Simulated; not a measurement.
# Ge3Yb3Ag3, PBE: a self-consistent calculation at fixed positions

Program: an electronic-structure code (development build), plane waves with its own PAW datasets. The cell is disordered. It was generated, and needn't be a real material.

## Input

Lengths are in Å, energies in eV and positions fractional. Keys for the starting density, mixing and convergence are left out.

```yaml
crystal:
  lattice:
    - [6.552013, 0.159456, 0.714218]
    - [0.610214, 6.161438, 0.865456]
    - [0.368393, -0.08565, 5.108239]
  atoms:
    - { symbol: Ge, position: [0.728136, 0.763825, 0.379604] }
    - { symbol: Yb, position: [0.655059, 0.372285, 0.084899] }
    - { symbol: Yb, position: [0.15713, 0.669392, 0.428451] }
    - { symbol: Yb, position: [0.235309, 0.271744, 0.888367] }
    - { symbol: Ge, position: [0.782502, 0.992035, 0.783729] }
    - { symbol: Ge, position: [0.964895, 0.66143, 0.975174] }
    - { symbol: Ag, position: [0.983572, 0.251001, 0.43526] }
    - { symbol: Ag, position: [0.39656, 0.042918, 0.401517] }
    - { symbol: Ag, position: [0.442631, 0.814201, 0.929727] }
kpoints:
  mp_grid: { grid: [3, 3, 4], shift: [0.5, 0.5, 0.0] }
magnetization:
  spin_polarized: false
scf:
  occupations: { method: fermi_dirac }
  lower_state_search: "off"
hamiltonian:
  pseudopotentials: { kind: paw }
  xc: pbe
basis:
  ecutwfc: 420
```

## Result

- Free energy: -77041.8990 eV per cell, -8560.2110 eV per atom (its zero depends on the PAW datasets)
- Energy extrapolated to zero smearing: -77041.7374 eV per cell
- Valence electrons: 171
- k-points at the start of the run: 19
- Spin: not polarised

Electrons near each atom are the smooth valence density's integral over a sphere (radii in Å: Ge 1.40, Yb 1.40, Ag 1.40). The spheres may overlap, only waves up to 11 Å⁻¹ are summed, and the values aren't ionic charges.

| Atom | Electrons |
|---|---|
| Ge 1 | 12.89 |
| Yb 2 | 22.07 |
| Yb 3 | 22.09 |
| Yb 4 | 22.09 |
| Ge 5 | 12.98 |
| Ge 6 | 13.17 |
| Ag 7 | 18.15 |
| Ag 8 | 18.17 |
| Ag 9 | 18.11 |

Long-wave Fourier components of the smooth valence density, as its integral over the cell times exp(-iG·r), in electrons:

| h k l | d, Å | Re | Im |
|---|---|---|---|
| 1 0 0 | 6.443 | 2.38 | -8.65 |
| 0 1 0 | 6.158 | 1.78 | 0.07 |
| 0 0 1 | 5.011 | 7.01 | -9.65 |
| 1 1 0 | 4.733 | -23.3 | -2.94 |
| 1 0 1 | 4.314 | -14.6 | 13.5 |
| 1 -1 0 | 4.215 | -15.8 | 0.82 |
| 0 1 1 | 4.108 | -11.9 | 2.42 |
| 1 1 1 | 3.854 | -6.03 | -12.0 |
| 0 1 -1 | 3.698 | -18.8 | -22.0 |
| 1 0 -1 | 3.673 | -27.7 | 8.76 |
| 1 -1 1 | 3.282 | -8.53 | 2.39 |
| 2 0 0 | 3.221 | -13.1 | -4.95 |
| 1 -1 -1 | 3.172 | 37.4 | -30.1 |
| 1 1 -1 | 3.137 | 12.1 | 7.39 |

This state isn't known to be the ground state.
